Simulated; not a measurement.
# Se4CrNb2S, PBEsol with spin-orbit coupling: a self-consistent calculation at fixed positions

Program: an electronic-structure code (development build), plane waves with its own PAW datasets. The cell is a crystal's, with a point defect. It was generated, and needn't be a real material.

## Input

Lengths are in Å, energies in eV and positions fractional. Keys for the starting density, mixing and convergence are left out.

```yaml
crystal:
  lattice:
    - [-0.020515, 3.666046, 0.048166]
    - [4.214579, -1.780415, 5.755878]
    - [3.188169, -0.093951, -5.75924]
  atoms:
    - { symbol: Se, position: [0.629133, 0.260848, 0.988959] }
    - { symbol: Se, position: [0.432721, 0.721817, 0.014838] }
    - { symbol: Cr, position: [0.995223, 0.960667, 0.991035], spin: 3, spin_axis: [0.48427, -0.01427, -0.8748] }
    - { symbol: Se, position: [0.940192, 0.809286, 0.549595] }
    - { symbol: Se, position: [0.125825, 0.194779, 0.432165] }
    - { symbol: Nb, position: [0.238547, 0.503765, 0.347294], spin: 1, spin_axis: [0.48427, -0.01427, -0.8748] }
    - { symbol: Nb, position: [0.799761, 0.530397, 0.684809], spin: 1, spin_axis: [0.48427, -0.01427, -0.8748] }
    - { symbol: S, position: [0.517854, 0.960393, 0.410538] }
kpoints:
  mp_grid: { grid: [5, 3, 3], shift: [0.5, 0.5, 0.0] }
magnetization:
  noncollinear: true
  spin_orbit: true
scf:
  occupations: { method: gaussian, width: 0.081 }
hamiltonian:
  pseudopotentials: { kind: paw_fr }
  xc: pbesol
basis:
  ecutwfc: 420
```

## Result

- Free energy: -34924.4619 eV per cell, -4365.5577 eV per atom (its zero depends on the PAW datasets)
- Energy extrapolated to zero smearing: -34924.4515 eV per cell
- Valence electrons: 110
- k-points at the start of the run: 45
- Spin: spinor wavefunctions
- Total spin moment of the cell: about (3.0, 0.0, -0.6) μB

Electrons near each atom are the smooth valence density's integral over a sphere (radii in Å: Se 1.40, Cr 1.40, Nb 1.40, S 1.32). The spheres may overlap, only waves up to 11 Å⁻¹ are summed, and the values aren't ionic charges. The spin moments are the program's own, under a smooth weight round each atom that overlaps its neighbours', so an atom can show some of a neighbour's spin and they needn't add up to the total.

| Atom | Electrons | Spin moment (x, y, z), μB |
|---|---|---|
| Se 1 | 14.92 | -0.04, 0.00, 0.01 |
| Se 2 | 15.20 | -0.02, 0.00, 0.01 |
| Cr 3 | 13.15 | 2.81, -0.01, -0.57 |
| Se 4 | 15.29 | -0.02, 0.00, 0.00 |
| Se 5 | 15.23 | 0.00, 0.00, 0.00 |
| Nb 6 | 11.32 | 0.02, 0.00, 0.00 |
| Nb 7 | 11.36 | -0.09, 0.00, 0.02 |
| S 8 | 5.42 | -0.04, 0.00, 0.01 |

Long-wave Fourier components of the smooth valence density, as its integral over the cell times exp(-iG·r), in electrons:

| h k l | d, Å | Re | Im |
|---|---|---|---|
| 0 1 0 | 6.478 | 1.77 | 6.29 |
| 0 0 1 | 5.965 | -0.26 | -2.59 |
| 0 1 -1 | 5.767 | 14.1 | 3.25 |
| 0 1 1 | 3.681 | -2.80 | -1.48 |
| 0 2 -1 | 3.542 | -4.25 | 1.24 |
| 1 0 0 | 3.529 | 10.4 | 0.02 |
| 1 -1 0 | 3.524 | 13.2 | -2.02 |
| 0 1 -2 | 3.288 | 3.24 | 0.28 |
| 1 0 -1 | 3.241 | -6.76 | 4.41 |
| 0 2 0 | 3.239 | -13.8 | 0.94 |
| 1 -1 1 | 3.163 | 4.54 | 1.54 |
| 0 0 2 | 2.982 | 40.9 | 6.02 |
| 1 -1 -1 | 2.919 | -31.4 | 2.43 |
| 0 2 -2 | 2.883 | -34.2 | 2.62 |

This state isn't known to be the ground state.
